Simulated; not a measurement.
# Si2Ni2Y, a composed functional: a self-consistent calculation at fixed positions

Program: an electronic-structure code (development build), plane waves with its own PAW datasets. The cell is strained, with displaced atoms. It was generated, and needn't be a real material.

## Input

Lengths are in Å, energies in eV and positions fractional. Keys for the starting density, mixing and convergence are left out.

```yaml
crystal:
  lattice:
    - [0.027849, 3.904503, 0.050611]
    - [3.942162, 0.027849, -0.047319]
    - [2.042077, 1.905134, -4.707679]
  atoms:
    - { symbol: Si, position: [0.351386, 0.376547, 0.271857] }
    - { symbol: Si, position: [0.631673, 0.700852, 0.658564] }
    - { symbol: Ni, position: [0.682192, 0.231752, 0.501166] }
    - { symbol: Ni, position: [0.278535, 0.71246, 0.503551] }
    - { symbol: "Y", position: [0.964633, 0.980087, 0.019095] }
kpoints:
  mp_grid: { grid: [5, 5, 4], shift: [0.0, 0.0, 0.5] }
magnetization:
  spin_polarized: false
scf:
  occupations: { method: methfessel_paxton, width: 0.0388 }
  lower_state_search: "off"
hamiltonian:
  pseudopotentials: { kind: paw }
  xc: { exchange: rpw86, correlation: lyp }
basis:
  ecutwfc: 420
```

## Result

- Free energy: -16917.7192 eV per cell, -3383.5438 eV per atom (its zero depends on the PAW datasets)
- Energy extrapolated to zero smearing: -16917.7190 eV per cell
- Valence electrons: 55
- k-points at the start of the run: 50
- Spin: not polarised

Electrons near each atom are the smooth valence density's integral over a sphere (radii in Å: Si 1.40, Ni 1.38, Y 1.40). The spheres may overlap, only waves up to 11 Å⁻¹ are summed, and the values aren't ionic charges.

| Atom | Electrons |
|---|---|
| Si 1 | 4.12 |
| Si 2 | 5.08 |
| Ni 3 | 18.64 |
| Ni 4 | 18.63 |
| Y 5 | 8.96 |

Long-wave Fourier components of the smooth valence density, as its integral over the cell times exp(-iG·r), in electrons:

| h k l | d, Å | Re | Im |
|---|---|---|---|
| 0 0 1 | 4.707 | -25.8 | -0.84 |
| 0 1 1 | 3.667 | 5.83 | 0.34 |
| 1 0 0 | 3.639 | -4.80 | 0.21 |
| 0 1 0 | 3.604 | 2.79 | 0.94 |
| 1 0 1 | 3.573 | 13.7 | 1.15 |
| 1 1 1 | 2.794 | -18.0 | -6.08 |
| 1 -1 0 | 2.753 | -18.1 | 2.33 |
| 0 1 2 | 2.485 | 4.10 | -0.42 |
| 1 0 -1 | 2.478 | 12.1 | 2.16 |
| 0 1 -1 | 2.426 | 6.35 | 0.77 |
| 1 0 2 | 2.415 | -2.76 | -0.29 |
| 1 -1 -1 | 2.414 | 26.2 | -0.08 |
| 1 1 0 | 2.404 | 25.7 | 8.29 |
| 1 1 2 | 2.401 | 25.9 | 6.53 |

This state isn't known to be the ground state.
